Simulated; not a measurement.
# InSb, HSE06: a self-consistent calculation at fixed positions

Program: an electronic-structure code (development build), plane waves with its own PAW datasets. The cell matches entry 1538815 of the Crystallography Open Database, at 1.032 times its volume per atom.

## Input

Lengths are in Å, energies in eV and positions fractional. Keys for the starting density, mixing and convergence are left out.

```yaml
crystal:
  lattice:
    - [0.0, 3.277533, 3.277533]
    - [3.277533, 0.0, 3.277533]
    - [3.277533, 3.277533, 0.0]
  atoms:
    - { symbol: In, position: [0.0, 0.0, 0.0] }
    - { symbol: Sb, position: [0.25, 0.25, 0.25] }
kpoints:
  mp_grid: { grid: [3, 3, 3], shift: [0, 0, 0] }
magnetization:
  spin_polarized: false
scf:
  occupations: { method: fermi_dirac }
hamiltonian:
  pseudopotentials: { kind: paw }
  xc: hse06
basis:
  ecutwfc: 420
```

## Result

The hybrid ran on the mesh above. Its free energy and density were then corrected to a 5×5×5 mesh, by adding the change that a PBE run showed between the two meshes.

- Free energy: -12090.8602 eV per cell, -6045.4301 eV per atom (its zero depends on the PAW datasets)
- Valence electrons: 28
- k-points at the start of the run: 4
- Spin: not polarised

Electrons near each atom are the smooth valence density's integral over a sphere (radii in Å: In 1.40, Sb 1.40). The spheres may overlap, only waves up to 11 Å⁻¹ are summed, and the values aren't ionic charges.

| Atom | Electrons |
|---|---|
| In 1 | 11.44 |
| Sb 2 | 13.18 |

Long-wave Fourier components of the smooth valence density, as its integral over the cell times exp(-iG·r), in electrons:

| h k l | d, Å | Re | Im |
|---|---|---|---|
| 0 1 0 | 3.785 | 8.97 | -10.6 |
| 1 0 0 | 3.785 | 8.97 | -10.6 |
| 0 0 1 | 3.785 | 8.97 | -10.6 |
| 1 1 1 | 3.785 | 8.97 | 10.6 |
| 0 1 1 | 3.277 | -1.42 | 0.00 |
| 1 0 1 | 3.277 | -1.42 | 0.00 |
| 1 1 0 | 3.277 | -1.42 | 0.00 |
| 1 -1 0 | 2.318 | 12.7 | 0.00 |
| 0 1 -1 | 2.318 | 12.7 | 0.00 |
| 1 0 -1 | 2.318 | 12.7 | 0.00 |
| 1 2 1 | 2.318 | 12.7 | 0.00 |
| 2 1 1 | 2.318 | 12.7 | 0.00 |
| 1 1 2 | 2.318 | 12.7 | 0.00 |
| 0 2 1 | 1.976 | 4.63 | 5.70 |

This state isn't known to be the ground state.
